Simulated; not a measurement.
# Al3Y, PBE0: a self-consistent calculation at fixed positions

Program: an electronic-structure code (development build), plane waves with its own PAW datasets. The cell is a known structure type with other elements put in, at an estimated volume. It was generated, and needn't be a real material.

## Input

Lengths are in Å, energies in eV and positions fractional. Keys for the starting density, mixing and convergence are left out.

```yaml
crystal:
  lattice:
    - [4.031439, 0.0, 0.0]
    - [0.0, 4.031439, 0.0]
    - [0.0, 0.0, 4.031439]
  atoms:
    - { symbol: Al, position: [0.0, 0.5, 0.5] }
    - { symbol: Al, position: [0.5, 0.0, 0.5] }
    - { symbol: Al, position: [0.5, 0.5, 0.0] }
    - { symbol: "Y", position: [0.0, 0.0, 0.0] }
kpoints:
  mp_grid: { grid: [3, 3, 3], shift: [0, 0, 0] }
magnetization:
  spin_polarized: false
scf:
  occupations: { method: fermi_dirac }
hamiltonian:
  pseudopotentials: { kind: paw }
  xc: pbe0
basis:
  ecutwfc: 420
```

## Result

The hybrid ran on the mesh above. Its free energy and density were then corrected to a 5×5×5 mesh, by adding the change that a PBE run showed between the two meshes.

- Free energy: -5466.2976 eV per cell, -1366.5744 eV per atom (its zero depends on the PAW datasets)
- Valence electrons: 20
- k-points at the start of the run: 4
- Spin: not polarised

Electrons near each atom are the smooth valence density's integral over a sphere (radii in Å: Al 1.40, Y 1.40). The spheres may overlap, only waves up to 11 Å⁻¹ are summed, and the values aren't ionic charges.

| Atom | Electrons |
|---|---|
| Al 1 | 2.32 |
| Al 2 | 2.32 |
| Al 3 | 2.32 |
| Y 4 | 9.36 |

Long-wave Fourier components of the smooth valence density, as its integral over the cell times exp(-iG·r), in electrons:

| h k l | d, Å | Re | Im |
|---|---|---|---|
| 0 0 1 | 4.031 | 5.89 | 0.00 |
| 0 1 0 | 4.031 | 5.89 | 0.00 |
| 1 0 0 | 4.031 | 5.89 | 0.00 |
| 0 1 1 | 2.851 | 4.53 | 0.00 |
| 0 1 -1 | 2.851 | 4.53 | 0.00 |
| 1 0 1 | 2.851 | 4.53 | 0.00 |
| 1 0 -1 | 2.851 | 4.53 | 0.00 |
| 1 1 0 | 2.851 | 4.53 | 0.00 |
| 1 -1 0 | 2.851 | 4.53 | 0.00 |
| 1 1 1 | 2.328 | 3.70 | 0.00 |
| 1 1 -1 | 2.328 | 3.70 | 0.00 |
| 1 -1 1 | 2.328 | 3.70 | 0.00 |
| 1 -1 -1 | 2.328 | 3.70 | 0.00 |
| 0 0 2 | 2.016 | 2.40 | 0.00 |

This state isn't known to be the ground state.
